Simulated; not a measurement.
# Cu2F8Na4, a composed functional: a self-consistent calculation at fixed positions

Program: an electronic-structure code (development build), plane waves with its own PAW datasets. The cell matches entry 7222943 of the Crystallography Open Database, at 0.978 times its volume per atom.

## Input

Lengths are in Å, energies in eV and positions fractional. Keys for the starting density, mixing and convergence are left out.

```yaml
crystal:
  lattice:
    - [3.242721, 0.0, 0.0]
    - [0.0, 9.300366, 0.0]
    - [-0.241998, 0.0, 5.565033]
  atoms:
    - { symbol: Cu, position: [0.0, 0.0, 0.0] }
    - { symbol: Cu, position: [0.0, 0.5, 0.5] }
    - { symbol: F, position: [0.5671, 0.45, 0.268] }
    - { symbol: F, position: [0.4329, 0.95, 0.232] }
    - { symbol: F, position: [0.4329, 0.55, 0.732] }
    - { symbol: F, position: [0.5671, 0.05, 0.768] }
    - { symbol: Na, position: [0.5137, 0.1825, 0.423] }
    - { symbol: Na, position: [0.4863, 0.6825, 0.077] }
    - { symbol: Na, position: [0.4863, 0.8175, 0.577] }
    - { symbol: Na, position: [0.5137, 0.3175, 0.923] }
    - { symbol: F, position: [0.0073, 0.1881, 0.1283] }
    - { symbol: F, position: [0.9927, 0.6881, 0.3717] }
    - { symbol: F, position: [0.9927, 0.8119, 0.8717] }
    - { symbol: F, position: [0.0073, 0.3119, 0.6283] }
kpoints:
  mp_grid: { grid: [6, 2, 3], shift: [0.0, 0.5, 0.0] }
magnetization:
  spin_polarized: false
scf:
  occupations: { method: fermi_dirac, width: 0.0805 }
  lower_state_search: "off"
hamiltonian:
  pseudopotentials: { kind: paw }
  xc: { exchange: { slater: 0.21, b88: 0.79 }, correlation: lyp }
basis:
  ecutwfc: 420
```

## Result

- Free energy: -25605.0445 eV per cell, -1828.9318 eV per atom (its zero depends on the PAW datasets)
- Energy extrapolated to zero smearing: -25604.9365 eV per cell
- Valence electrons: 130
- k-points at the start of the run: 10
- Spin: not polarised

Electrons near each atom are the smooth valence density's integral over a sphere (radii in Å: Cu 1.40, F 0.96, Na 1.40). The spheres may overlap, only waves up to 11 Å⁻¹ are summed, and the values aren't ionic charges.

| Atom | Electrons |
|---|---|
| Cu 1 | 19.09 |
| Cu 2 | 19.09 |
| F 3 | 6.69 |
| F 4 | 6.69 |
| F 5 | 6.69 |
| F 6 | 6.69 |
| Na 7 | 8.41 |
| Na 8 | 8.41 |
| Na 9 | 8.41 |
| Na 10 | 8.41 |
| F 11 | 6.72 |
| F 12 | 6.72 |
| F 13 | 6.72 |
| F 14 | 6.72 |

Long-wave Fourier components of the smooth valence density, as its integral over the cell times exp(-iG·r), in electrons:

| h k l | d, Å | Re | Im |
|---|---|---|---|
| 0 1 1 | 4.775 | 31.7 | 0.00 |
| 0 1 -1 | 4.775 | 31.7 | 0.00 |
| 0 2 0 | 4.650 | 15.3 | 0.00 |
| 0 2 1 | 3.568 | -8.03 | 0.00 |
| 0 2 -1 | 3.568 | 8.03 | 0.00 |
| 1 0 0 | 3.240 | 4.27 | 0.00 |
| 1 1 0 | 3.059 | 3.98 | 0.00 |
| 1 -1 0 | 3.059 | -3.98 | 0.00 |
| 0 0 2 | 2.783 | 21.0 | 0.00 |
| 1 1 -1 | 2.729 | 48.2 | 0.00 |
| 1 -1 -1 | 2.729 | 48.2 | 0.00 |
| 0 3 1 | 2.708 | 37.3 | 0.00 |
| 0 3 -1 | 2.708 | 37.3 | 0.00 |
| 0 1 2 | 2.666 | 1.47 | 0.00 |

This state isn't known to be the ground state.
